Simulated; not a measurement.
# CaV3, PBE: a self-consistent calculation at fixed positions

Program: an electronic-structure code (development build), plane waves with its own PAW datasets. The cell is a known structure type with other elements put in, then strained and with its atoms displaced. It was generated, and needn't be a real material.

## Input

Lengths are in Å, energies in eV and positions fractional. Keys for the starting density, mixing and convergence are left out.

```yaml
crystal:
  lattice:
    - [4.046155, -0.072991, -0.006049]
    - [-0.072991, 4.198995, 0.083819]
    - [-0.006049, 0.083819, 4.105533]
  atoms:
    - { symbol: Ca, position: [0.998501, 0.002745, 0.986342] }
    - { symbol: V, position: [0.014236, 0.469811, 0.472789], spin: 2, spin_axis: [-0.16855, 0.98568, 0.00542] }
    - { symbol: V, position: [0.489636, 0.989233, 0.511482], spin: 2, spin_axis: [-0.64402, -0.12695, -0.7544] }
    - { symbol: V, position: [0.476422, 0.483715, 0.967222], spin: 2, spin_axis: [0.04298, -0.81121, 0.58317] }
kpoints:
  mp_grid: { grid: [5, 4, 5], shift: [0.5, 0.0, 0.5] }
magnetization:
  noncollinear: true
  spin_orbit: false
scf:
  occupations: { method: fermi_dirac }
hamiltonian:
  pseudopotentials: { kind: paw }
  xc: pbe
basis:
  ecutwfc: 420
```

## Result

- Free energy: -10550.3023 eV per cell, -2637.5756 eV per atom (its zero depends on the PAW datasets)
- Energy extrapolated to zero smearing: -10550.2041 eV per cell
- Valence electrons: 49
- k-points at the start of the run: 100
- Spin: spinor wavefunctions
- Total spin moment of the cell: about (0.0, -0.1, 0.0) μB

Electrons near each atom are the smooth valence density's integral over a sphere (radii in Å: Ca 1.40, V 1.40). The spheres may overlap, only waves up to 11 Å⁻¹ are summed, and the values aren't ionic charges. The spin moments are the program's own, under a smooth weight round each atom that overlaps its neighbours', so an atom can show some of a neighbour's spin and they needn't add up to the total.

| Atom | Electrons | Spin moment (x, y, z), μB |
|---|---|---|
| Ca 1 | 8.93 | 0.00, -0.01, 0.00 |
| V 2 | 12.07 | 0.31, 1.18, 0.31 |
| V 3 | 12.07 | -0.78, -0.33, -1.15 |
| V 4 | 12.07 | 0.47, -0.89, 0.85 |

Long-wave Fourier components of the smooth valence density, as its integral over the cell times exp(-iG·r), in electrons:

| h k l | d, Å | Re | Im |
|---|---|---|---|
| 0 1 0 | 4.194 | -2.75 | -2.42 |
| 0 0 1 | 4.103 | -3.02 | 1.72 |
| 1 0 0 | 4.044 | -2.85 | -3.00 |
| 0 1 1 | 2.994 | -2.82 | 0.85 |
| 1 -1 0 | 2.964 | -2.33 | 2.84 |
| 1 0 -1 | 2.883 | -2.40 | 3.26 |
| 1 0 1 | 2.877 | -2.09 | -2.99 |
| 0 1 -1 | 2.876 | -2.50 | -0.68 |
| 1 1 0 | 2.861 | -2.73 | 0.11 |
| 1 -1 -1 | 2.438 | 24.7 | -3.93 |
| 1 1 1 | 2.376 | 23.9 | 5.60 |
| 1 -1 1 | 2.369 | 24.5 | 0.95 |
| 1 1 -1 | 2.319 | 24.1 | 0.80 |
| 0 2 0 | 2.097 | 21.3 | 4.13 |

This state isn't known to be the ground state.
